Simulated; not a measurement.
# Mo6NaSe8, a composed functional: a self-consistent calculation at fixed positions

Program: an electronic-structure code (development build), plane waves with its own PAW datasets. The cell is strained, with displaced atoms. It was generated, and needn't be a real material.

## Input

Lengths are in Å, energies in eV and positions fractional. Keys for the starting density, mixing and convergence are left out.

```yaml
crystal:
  lattice:
    - [4.957367, 2.849467, 4.013436]
    - [-4.961731, 2.834503, 4.029373]
    - [-0.015142, -5.706629, 4.037437]
  atoms:
    - { symbol: Mo, position: [0.437705, 0.544321, 0.23059] }
    - { symbol: Mo, position: [0.221086, 0.410719, 0.586049] }
    - { symbol: Mo, position: [0.566527, 0.227962, 0.410331] }
    - { symbol: Mo, position: [0.558458, 0.416739, 0.741365] }
    - { symbol: Mo, position: [0.755274, 0.60889, 0.471252] }
    - { symbol: Mo, position: [0.455414, 0.773763, 0.601873] }
    - { symbol: Na, position: [0.00166, 0.008997, 0.968664] }
    - { symbol: Se, position: [0.784148, 0.363718, 0.084742] }
    - { symbol: Se, position: [0.129579, 0.741331, 0.35794] }
    - { symbol: Se, position: [0.351044, 0.108224, 0.73442] }
    - { symbol: Se, position: [0.23973, 0.610136, 0.849886] }
    - { symbol: Se, position: [0.86326, 0.264349, 0.58974] }
    - { symbol: Se, position: [0.646016, 0.882294, 0.246526] }
    - { symbol: Se, position: [0.245892, 0.221838, 0.189542] }
    - { symbol: Se, position: [0.747635, 0.754344, 0.749659] }
kpoints:
  mp_grid: { grid: [3, 3, 3], shift: [0.0, 0.5, 0.5] }
magnetization:
  spin_polarized: false
scf:
  occupations: { method: gaussian, width: 0.0232 }
  lower_state_search: "off"
hamiltonian:
  pseudopotentials: { kind: paw }
  xc: { exchange: slater, correlation: lyp }
basis:
  ecutwfc: 420
```

## Result

- Free energy: -72982.9324 eV per cell, -4865.5288 eV per atom (its zero depends on the PAW datasets)
- Energy extrapolated to zero smearing: -72982.9314 eV per cell
- Valence electrons: 221
- k-points at the start of the run: 14
- Spin: not polarised

Electrons near each atom are the smooth valence density's integral over a sphere (radii in Å: Mo 1.40, Na 1.40, Se 1.40). The spheres may overlap, only waves up to 11 Å⁻¹ are summed, and the values aren't ionic charges.

| Atom | Electrons |
|---|---|
| Mo 1 | 12.42 |
| Mo 2 | 12.71 |
| Mo 3 | 12.60 |
| Mo 4 | 12.78 |
| Mo 5 | 12.95 |
| Mo 6 | 12.84 |
| Na 7 | 8.26 |
| Se 8 | 14.82 |
| Se 9 | 14.90 |
| Se 10 | 15.12 |
| Se 11 | 15.22 |
| Se 12 | 15.19 |
| Se 13 | 15.00 |
| Se 14 | 14.91 |
| Se 15 | 15.55 |

Long-wave Fourier components of the smooth valence density, as its integral over the cell times exp(-iG·r), in electrons:

| h k l | d, Å | Re | Im |
|---|---|---|---|
| 0 1 0 | 6.992 | -28.6 | -2.86 |
| 0 0 1 | 6.990 | -30.2 | 8.32 |
| 1 0 0 | 6.986 | -28.9 | 1.39 |
| 1 -1 0 | 4.960 | 9.80 | 1.71 |
| 0 1 1 | 4.952 | 6.03 | -12.1 |
| 1 0 -1 | 4.948 | 8.72 | -4.10 |
| 0 1 -1 | 4.935 | 10.7 | 0.10 |
| 1 0 1 | 4.935 | 15.8 | -8.74 |
| 1 1 0 | 4.924 | 0.77 | -1.55 |
| 1 -1 -1 | 4.053 | 11.1 | -1.13 |
| 1 -1 1 | 4.037 | 10.5 | 3.41 |
| 1 1 1 | 4.027 | 17.4 | -3.10 |
| 1 1 -1 | 4.025 | 3.61 | 1.36 |
| 0 2 0 | 3.496 | -34.8 | -0.64 |

This state isn't known to be the ground state.
